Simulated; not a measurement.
# Mg8C12B7F7, r2SCAN: a self-consistent calculation at fixed positions

Program: an electronic-structure code (development build), plane waves with its own PAW datasets. The cell is a stack of two films. It was generated, and needn't be a real material.

## Input

Lengths are in Å, energies in eV and positions fractional. Keys for the starting density, mixing and convergence are left out.

```yaml
crystal:
  lattice:
    - [3.036453, 0.033381, -0.010717]
    - [0.012354, -3.027385, 0.017346]
    - [-0.122685, -0.200468, 34.94727]
  atoms:
    - { symbol: Mg, position: [0.498552, 0.751609, 0.02874] }
    - { symbol: Mg, position: [0.305616, 0.506279, 0.194293] }
    - { symbol: Mg, position: [0.049685, 0.242136, 0.361808] }
    - { symbol: Mg, position: [0.796767, 0.021961, 0.525899] }
    - { symbol: Mg, position: [0.810426, 0.002825, 0.132674] }
    - { symbol: Mg, position: [0.526172, 0.733144, 0.291651] }
    - { symbol: Mg, position: [0.283183, 0.505092, 0.459119] }
    - { symbol: Mg, position: [0.064819, 0.186332, 0.628846] }
    - { symbol: C, position: [0.068953, 0.214611, 0.044569] }
    - { symbol: C, position: [0.808779, 0.020039, 0.209568] }
    - { symbol: C, position: [0.545593, 0.749623, 0.3737] }
    - { symbol: C, position: [0.248625, 0.47984, 0.536021] }
    - { symbol: C, position: [0.314494, 0.522555, 0.119815] }
    - { symbol: C, position: [0.062168, 0.266263, 0.280814] }
    - { symbol: C, position: [0.830454, 0.010658, 0.453138] }
    - { symbol: C, position: [0.505286, 0.785731, 0.615221] }
    - { symbol: C, position: [0.156636, 0.361869, 0.080933] }
    - { symbol: C, position: [0.90062, 0.113661, 0.246841] }
    - { symbol: C, position: [0.69299, 0.911893, 0.415378] }
    - { symbol: C, position: [0.408102, 0.647336, 0.576718] }
    - { symbol: B, position: [0.913893, 0.966187, 0.694734] }
    - { symbol: B, position: [0.386699, 0.399918, 0.741617] }
    - { symbol: B, position: [0.830926, 0.91798, 0.780364] }
    - { symbol: B, position: [0.429591, 0.370566, 0.826487] }
    - { symbol: B, position: [0.849242, 0.910033, 0.876326] }
    - { symbol: B, position: [0.33922, 0.374152, 0.923359] }
    - { symbol: B, position: [0.930238, 0.928597, 0.966612] }
    - { symbol: F, position: [0.346195, 0.398197, 0.69364] }
    - { symbol: F, position: [0.897696, 0.888019, 0.740511] }
    - { symbol: F, position: [0.361145, 0.424506, 0.782421] }
    - { symbol: F, position: [0.887937, 0.894476, 0.828085] }
    - { symbol: F, position: [0.417197, 0.321267, 0.871831] }
    - { symbol: F, position: [0.882756, 0.941416, 0.916591] }
    - { symbol: F, position: [0.43518, 0.344337, 0.967891] }
kpoints:
  mp_grid: { grid: [6, 6, 1], shift: [0.0, 0.5, 0.0] }
magnetization:
  spin_polarized: false
scf:
  occupations: { method: fermi_dirac }
  lower_state_search: "off"
hamiltonian:
  pseudopotentials: { kind: paw }
  xc: r2scan
basis:
  ecutwfc: 500
```

## Result

- Free energy: -25136.5563 eV per cell, -739.3105 eV per atom (its zero depends on the PAW datasets)
- Energy extrapolated to zero smearing: -25136.4458 eV per cell
- Valence electrons: 198
- k-points at the start of the run: 18
- Spin: not polarised

Electrons near each atom are the smooth valence density's integral over a sphere (radii in Å: Mg 1.40, C 1.06, B 1.15, F 0.96). The spheres may overlap, only waves up to 11 Å⁻¹ are summed, and the values aren't ionic charges.

| Atom | Electrons |
|---|---|
| Mg 1 | 9.41 |
| Mg 2 | 9.38 |
| Mg 3 | 9.45 |
| Mg 4 | 9.57 |
| Mg 5 | 9.48 |
| Mg 6 | 9.51 |
| Mg 7 | 9.57 |
| Mg 8 | 9.57 |
| C 9 | 4.22 |
| C 10 | 4.28 |
| C 11 | 3.88 |
| C 12 | 3.93 |
| C 13 | 4.00 |
| C 14 | 4.31 |
| C 15 | 4.22 |
| C 16 | 4.12 |
| C 17 | 4.18 |
| C 18 | 4.48 |
| C 19 | 4.03 |
| C 20 | 3.96 |
| B 21 | 2.57 |
| B 22 | 3.41 |
| B 23 | 3.50 |
| B 24 | 3.03 |
| B 25 | 3.42 |
| B 26 | 2.82 |
| B 27 | 2.41 |
| F 28 | 6.75 |
| F 29 | 6.95 |
| F 30 | 6.97 |
| F 31 | 6.81 |
| F 32 | 6.83 |
| F 33 | 6.91 |
| F 34 | 6.78 |

Long-wave Fourier components of the smooth valence density, as its integral over the cell times exp(-iG·r), in electrons:

| h k l | d, Å | Re | Im |
|---|---|---|---|
| 0 0 1 | 34.945 | 2.69 | 4.26 |
| 0 0 2 | 17.473 | -3.87 | 4.19 |
| 0 0 3 | 11.648 | -5.97 | -1.33 |
| 0 0 4 | 8.736 | 2.37 | 0.35 |
| 0 0 5 | 6.989 | -0.43 | 1.05 |
| 0 0 6 | 5.824 | 1.41 | 1.67 |
| 0 0 7 | 4.992 | -0.35 | -7.03 |
| 0 0 8 | 4.368 | 6.60 | -5.97 |
| 0 0 9 | 3.883 | -4.96 | -1.23 |
| 0 0 10 | 3.494 | -5.84 | -9.20 |
| 0 0 11 | 3.177 | 16.6 | -7.76 |
| 1 0 0 | 3.037 | -1.63 | -7.43 |
| 0 1 0 | 3.027 | 4.64 | -7.20 |
| 1 0 -1 | 3.027 | -10.9 | 0.44 |

This state isn't known to be the ground state.
